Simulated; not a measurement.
# CoSe4SnCu2, r2SCAN: a self-consistent calculation at fixed positions

Program: an electronic-structure code (development build), plane waves with its own PAW datasets. The cell is disordered. It was generated, and needn't be a real material.

## Input

Lengths are in Å, energies in eV and positions fractional. Keys for the starting density, mixing and convergence are left out.

```yaml
crystal:
  lattice:
    - [5.818443, 1.025387, 0.432091]
    - [0.755676, 5.283904, -0.450091]
    - [-0.590693, -1.667642, 6.560156]
  atoms:
    - { symbol: Co, position: [0.819591, 0.65207, 0.176327] }
    - { symbol: Se, position: [0.880191, 0.677086, 0.603797] }
    - { symbol: Se, position: [0.182709, 0.175002, 0.291647] }
    - { symbol: Se, position: [0.805789, 0.090634, 0.024249] }
    - { symbol: Se, position: [0.510358, 0.166695, 0.623089] }
    - { symbol: Sn, position: [0.436771, 0.806408, 0.884568] }
    - { symbol: Cu, position: [0.450369, 0.574805, 0.407287] }
    - { symbol: Cu, position: [0.031338, 0.163981, 0.689467] }
kpoints:
  mp_grid: { grid: [3, 4, 3], shift: [0.5, 0.0, 0.0] }
magnetization:
  spin_polarized: false
scf:
  occupations: { method: fermi_dirac }
  lower_state_search: "off"
hamiltonian:
  pseudopotentials: { kind: paw }
  xc: r2scan
basis:
  ecutwfc: 500
```

## Result

- Free energy: -46339.2609 eV per cell, -5792.4076 eV per atom (its zero depends on the PAW datasets)
- Energy extrapolated to zero smearing: -46339.1279 eV per cell
- Valence electrons: 133
- k-points at the start of the run: 19
- Spin: not polarised

Electrons near each atom are the smooth valence density's integral over a sphere (radii in Å: Co 1.39, Se 1.40, Sn 1.40, Cu 1.40). The spheres may overlap, only waves up to 11 Å⁻¹ are summed, and the values aren't ionic charges.

| Atom | Electrons |
|---|---|
| Co 1 | 15.91 |
| Se 2 | 14.78 |
| Se 3 | 14.77 |
| Se 4 | 14.81 |
| Se 5 | 14.79 |
| Sn 6 | 12.01 |
| Cu 7 | 17.96 |
| Cu 8 | 17.99 |

Long-wave Fourier components of the smooth valence density, as the integral over the cell of the density times exp(-iG·r), in electrons:

| h k l | d, Å | Re | Im |
|---|---|---|---|
| 0 0 1 | 6.393 | -16.7 | 3.33 |
| 1 0 0 | 5.638 | 3.13 | 11.7 |
| 0 1 0 | 4.811 | 7.08 | -3.43 |
| 0 1 -1 | 4.666 | 7.90 | -13.2 |
| 1 1 0 | 4.368 | -7.71 | -17.1 |
| 1 0 1 | 4.336 | 6.51 | 18.5 |
| 1 1 -1 | 4.157 | 6.32 | -6.49 |
| 1 0 -1 | 4.129 | 8.34 | 12.7 |
| 0 1 1 | 3.344 | 25.4 | 23.4 |
| 1 1 1 | 3.229 | 1.47 | 2.24 |
| 1 -1 1 | 3.212 | -21.9 | -5.97 |
| 1 -1 0 | 3.212 | 27.2 | 6.76 |
| 0 1 -2 | 3.201 | 8.80 | 21.7 |
| 0 0 2 | 3.196 | -7.46 | -18.4 |

This state isn't known to be the ground state. Spin polarisation was switched off, and a magnetic state may lie much lower.
